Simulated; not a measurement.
# B6Si6Co2, r2SCAN: a self-consistent calculation at fixed positions

Program: an electronic-structure code (development build), plane waves with its own PAW datasets. The cell is a known structure type with other elements put in, at an estimated volume. It was generated, and needn't be a real material.

## Input

Lengths are in Å, energies in eV and positions fractional. Keys for the starting density, mixing and convergence are left out.

```yaml
crystal:
  lattice:
    - [3.144809, 0.0, 0.0]
    - [1.572405, -4.173587, 0.0]
    - [0.0, 0.0, -10.632686]
  atoms:
    - { symbol: B, position: [0.2101, 0.5798, 0.8936] }
    - { symbol: B, position: [0.7899, 0.4202, 0.3936] }
    - { symbol: B, position: [0.7899, 0.4202, 0.1064] }
    - { symbol: B, position: [0.2101, 0.5798, 0.6064] }
    - { symbol: Si, position: [0.9071, 0.1858, 0.8864] }
    - { symbol: Si, position: [0.0929, 0.8142, 0.3864] }
    - { symbol: Si, position: [0.0929, 0.8142, 0.1136] }
    - { symbol: Si, position: [0.9071, 0.1858, 0.6136] }
    - { symbol: B, position: [0.5, 0.0, 0.75] }
    - { symbol: B, position: [0.5, 0.0, 0.25] }
    - { symbol: Si, position: [0.7953, 0.4094, 0.75] }
    - { symbol: Si, position: [0.2047, 0.5906, 0.25] }
    - { symbol: Co, position: [0.5, 0.0, 0.0] }
    - { symbol: Co, position: [0.5, 0.0, 0.5] }
kpoints:
  mp_grid: { grid: [6, 4, 2], shift: [0.5, 0.5, 0.5] }
magnetization:
  spin_polarized: false
scf:
  occupations: { method: gaussian, width: 0.0305 }
  lower_state_search: "off"
hamiltonian:
  pseudopotentials: { kind: paw }
  xc: r2scan
basis:
  ecutwfc: 500
```

## Result

- Free energy: -15003.2390 eV per cell, -1071.6599 eV per atom (its zero depends on the PAW datasets)
- Energy extrapolated to zero smearing: -15003.2385 eV per cell
- Valence electrons: 76
- k-points at the start of the run: 12
- Spin: not polarised

Electrons near each atom are the smooth valence density's integral over a sphere (radii in Å: B 1.15, Si 1.40, Co 1.39). The spheres may overlap, only waves up to 11 Å⁻¹ are summed, and the values aren't ionic charges.

| Atom | Electrons |
|---|---|
| B 1 | 2.54 |
| B 2 | 2.54 |
| B 3 | 2.54 |
| B 4 | 2.54 |
| Si 5 | 4.85 |
| Si 6 | 4.85 |
| Si 7 | 4.85 |
| Si 8 | 4.85 |
| B 9 | 2.74 |
| B 10 | 2.74 |
| Si 11 | 5.14 |
| Si 12 | 5.14 |
| Co 13 | 17.56 |
| Co 14 | 17.56 |

Long-wave Fourier components of the smooth valence density, as its integral over the cell times exp(-iG·r), in electrons:

| h k l | d, Å | Re | Im |
|---|---|---|---|
| 0 0 2 | 5.316 | 24.1 | 0.00 |
| 0 1 0 | 4.174 | 25.6 | 0.00 |
| 0 1 1 | 3.885 | 4.59 | 0.00 |
| 0 1 -1 | 3.885 | -4.59 | 0.00 |
| 0 1 2 | 3.283 | 24.9 | 0.00 |
| 0 1 -2 | 3.283 | 24.9 | 0.00 |
| 1 1 0 | 2.943 | -22.4 | 0.00 |
| 1 0 0 | 2.943 | -22.4 | 0.00 |
| 1 1 1 | 2.836 | 0.51 | 0.00 |
| 1 1 -1 | 2.836 | -0.51 | 0.00 |
| 1 0 1 | 2.836 | -0.50 | 0.00 |
| 1 0 -1 | 2.836 | 0.50 | 0.00 |
| 0 1 3 | 2.701 | -0.30 | 0.00 |
| 0 1 -3 | 2.701 | 0.30 | 0.00 |

This state isn't known to be the ground state.
